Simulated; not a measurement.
# NK3, PBE: a self-consistent calculation at fixed positions

Program: an electronic-structure code (development build), plane waves with its own PAW datasets. The cell is a known structure type with other elements put in, at an estimated volume. It was generated, and needn't be a real material.

## Input

Lengths are in Å, energies in eV and positions fractional. Keys for the starting density, mixing and convergence are left out.

```yaml
crystal:
  lattice:
    - [5.700654, 0.0, 0.0]
    - [0.0, 5.700654, 0.0]
    - [0.0, 0.0, 5.700654]
  atoms:
    - { symbol: "N", position: [0.0, 0.0, 0.0] }
    - { symbol: K, position: [0.5, 0.0, 0.0] }
    - { symbol: K, position: [0.0, 0.5, 0.0] }
    - { symbol: K, position: [0.0, 0.0, 0.5] }
kpoints:
  mp_grid: { grid: [3, 3, 3], shift: [0.5, 0.5, 0.5] }
magnetization:
  spin_polarized: false
scf:
  occupations: { method: fermi_dirac }
  lower_state_search: "off"
hamiltonian:
  pseudopotentials: { kind: paw }
  xc: pbe
basis:
  ecutwfc: 420
```

## Result

- Free energy: -4995.4644 eV per cell, -1248.8661 eV per atom (its zero depends on the PAW datasets)
- Energy extrapolated to zero smearing: -4995.4125 eV per cell
- Valence electrons: 32
- k-points at the start of the run: 4
- Spin: not polarised

Electrons near each atom are the smooth valence density's integral over a sphere (radii in Å: N 1.02, K 1.40). The spheres may overlap, only waves up to 11 Å⁻¹ are summed, and the values aren't ionic charges.

| Atom | Electrons |
|---|---|
| N 1 | 4.41 |
| K 2 | 7.85 |
| K 3 | 7.85 |
| K 4 | 7.85 |

Long-wave Fourier components of the smooth valence density, as the integral over the cell of the density times exp(-iG·r), in electrons:

| h k l | d, Å | Re | Im |
|---|---|---|---|
| 0 0 1 | 5.701 | 12.3 | 0.00 |
| 0 1 0 | 5.701 | 12.3 | 0.00 |
| 1 0 0 | 5.701 | 12.3 | 0.00 |
| 0 1 1 | 4.031 | -1.85 | 0.00 |
| 0 1 -1 | 4.031 | -1.85 | 0.00 |
| 1 0 1 | 4.031 | -1.85 | 0.00 |
| 1 0 -1 | 4.031 | -1.85 | 0.00 |
| 1 1 0 | 4.031 | -1.85 | 0.00 |
| 1 -1 0 | 4.031 | -1.85 | 0.00 |
| 1 1 1 | 3.291 | -12.7 | 0.00 |
| 1 1 -1 | 3.291 | -12.7 | 0.00 |
| 1 -1 1 | 3.291 | -12.7 | 0.00 |
| 1 -1 -1 | 3.291 | -12.7 | 0.00 |
| 0 0 2 | 2.850 | 17.6 | 0.00 |

This state isn't known to be the ground state.
